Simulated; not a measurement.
# Li4Ge2Zr, a composed functional: a self-consistent calculation at fixed positions

Program: an electronic-structure code (development build), plane waves with its own PAW datasets. The cell is strained, with displaced atoms. It was generated, and needn't be a real material.

## Input

Lengths are in Å, energies in eV and positions fractional. Keys for the starting density, mixing and convergence are left out.

```yaml
crystal:
  lattice:
    - [4.738295, -0.002403, -0.013049]
    - [-2.371229, 4.078829, -0.009326]
    - [-2.386592, 1.336915, 6.108903]
  atoms:
    - { symbol: Li, position: [0.786618, 0.234183, 0.334441] }
    - { symbol: Li, position: [0.189913, 0.80821, 0.646604] }
    - { symbol: Li, position: [0.986485, 0.088789, 0.81985] }
    - { symbol: Li, position: [0.099337, 0.961286, 0.216177] }
    - { symbol: Ge, position: [0.639411, 0.351424, 0.909659] }
    - { symbol: Ge, position: [0.388804, 0.681621, 0.059609] }
    - { symbol: Zr, position: [0.47649, 0.483264, 0.500227] }
kpoints:
  mp_grid: { grid: [3, 3, 2], shift: [0, 0, 0] }
magnetization:
  spin_polarized: false
scf:
  occupations: { method: fermi_dirac, width: 0.0172 }
hamiltonian:
  pseudopotentials: { kind: paw }
  xc:
    exchange: pbe
    correlation: pbe
    exx: { coeff: 0.499, omega: 0.107 }
basis:
  ecutwfc: 420
```

## Result

The hybrid ran on the mesh above. Its free energy and density were then corrected to a 5×5×3 mesh, by adding the change that a PBE run showed between the two meshes.

- Free energy: -13599.7476 eV per cell, -1942.8211 eV per atom (its zero depends on the PAW datasets)
- Valence electrons: 52
- k-points at the start of the run: 10
- Spin: not polarised

Electrons near each atom are the smooth valence density's integral over a sphere (radii in Å: Li 1.40, Ge 1.40, Zr 1.40). The spheres may overlap, only waves up to 11 Å⁻¹ are summed, and the values aren't ionic charges.

| Atom | Electrons |
|---|---|
| Li 1 | 2.85 |
| Li 2 | 2.93 |
| Li 3 | 2.79 |
| Li 4 | 2.73 |
| Ge 5 | 12.97 |
| Ge 6 | 12.85 |
| Zr 7 | 9.93 |

Long-wave Fourier components of the smooth valence density, as its integral over the cell times exp(-iG·r), in electrons:

| h k l | d, Å | Re | Im |
|---|---|---|---|
| 0 0 1 | 6.107 | 11.2 | 1.84 |
| 1 -1 -1 | 4.001 | -18.4 | 0.88 |
| 1 0 0 | 3.989 | -18.0 | -0.72 |
| 0 1 0 | 3.987 | -13.9 | -0.40 |
| 1 0 -1 | 3.751 | -0.87 | 1.83 |
| 1 -1 0 | 3.740 | 1.25 | -0.90 |
| 0 1 1 | 3.715 | 4.60 | 0.27 |
| 0 1 -1 | 3.057 | -8.24 | 3.46 |
| 1 -1 -2 | 3.056 | -9.70 | 3.71 |
| 0 0 2 | 3.054 | 12.5 | 2.68 |
| 1 0 1 | 3.040 | -10.6 | 1.07 |
| 1 0 -2 | 2.743 | -1.58 | -1.62 |
| 1 -1 1 | 2.731 | 0.39 | 1.41 |
| 0 1 2 | 2.715 | 3.34 | 0.77 |

This state isn't known to be the ground state.
